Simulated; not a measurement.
# K4P4Na2In2, PBE: a self-consistent calculation at fixed positions

Program: an electronic-structure code (development build), plane waves with its own PAW datasets. The cell is strained, with displaced atoms. It was generated, and needn't be a real material.

## Input

Lengths are in Å, energies in eV and positions fractional. Keys for the starting density, mixing and convergence are left out.

```yaml
crystal:
  lattice:
    - [0.004012, 0.021301, 6.63999]
    - [6.673504, 0.018654, 0.004026]
    - [3.355642, 7.484946, -3.294042]
  atoms:
    - { symbol: K, position: [0.852929, 0.411593, 0.656715] }
    - { symbol: K, position: [0.174967, 0.608828, 0.372584] }
    - { symbol: K, position: [0.701063, 0.049969, 0.338385] }
    - { symbol: K, position: [0.340571, 0.879007, 0.650825] }
    - { symbol: P, position: [0.630946, 0.56063, 0.204415] }
    - { symbol: P, position: [0.391506, 0.367819, 0.797843] }
    - { symbol: P, position: [0.943322, 0.788035, 0.796932] }
    - { symbol: P, position: [0.173884, 0.153457, 0.225084] }
    - { symbol: Na, position: [0.28459, 0.975432, 0.027828] }
    - { symbol: Na, position: [0.765038, 0.993769, 0.005494] }
    - { symbol: In, position: [0.783786, 0.485809, 0.006816] }
    - { symbol: In, position: [0.302411, 0.533797, 0.027108] }
kpoints:
  mp_grid: { grid: [3, 3, 3], shift: [0.0, 0.5, 0.5] }
magnetization:
  spin_polarized: false
scf:
  occupations: { method: fermi_dirac }
  lower_state_search: "off"
hamiltonian:
  pseudopotentials: { kind: paw }
  xc: pbe
basis:
  ecutwfc: 420
```

## Result

- Free energy: -23345.8464 eV per cell, -1945.4872 eV per atom (its zero depends on the PAW datasets)
- Energy extrapolated to zero smearing: -23345.8457 eV per cell
- Valence electrons: 100
- k-points at the start of the run: 14
- Spin: not polarised

Electrons near each atom are the smooth valence density's integral over a sphere (radii in Å: K 1.40, P 1.39, Na 1.40, In 1.40). The spheres may overlap, only waves up to 11 Å⁻¹ are summed, and the values aren't ionic charges.

| Atom | Electrons |
|---|---|
| K 1 | 7.84 |
| K 2 | 7.85 |
| K 3 | 7.86 |
| K 4 | 7.87 |
| P 5 | 4.70 |
| P 6 | 4.30 |
| P 7 | 4.39 |
| P 8 | 4.31 |
| Na 9 | 8.37 |
| Na 10 | 8.29 |
| In 11 | 11.45 |
| In 12 | 11.69 |

Long-wave Fourier components of the smooth valence density, as its integral over the cell times exp(-iG·r), in electrons:

| h k l | d, Å | Re | Im |
|---|---|---|---|
| 0 0 1 | 7.486 | 25.7 | -3.68 |
| 0 1 1 | 6.108 | -8.05 | -2.50 |
| 1 0 0 | 6.084 | -0.87 | -1.26 |
| 0 1 0 | 6.083 | -8.59 | 5.47 |
| 1 0 -1 | 6.055 | -3.16 | -0.17 |
| 1 1 0 | 4.710 | 5.45 | -0.80 |
| 1 -1 -1 | 4.704 | 1.53 | 0.53 |
| 0 1 2 | 4.007 | -4.12 | 5.95 |
| 1 0 1 | 4.002 | -3.80 | 3.37 |
| 1 1 1 | 4.002 | 10.8 | -2.21 |
| 0 1 -1 | 3.986 | -2.71 | 2.53 |
| 1 -1 0 | 3.984 | -14.1 | -0.04 |
| 1 -1 -2 | 3.982 | 3.00 | 0.46 |
| 1 0 -2 | 3.977 | 2.09 | -3.21 |

This state isn't known to be the ground state.
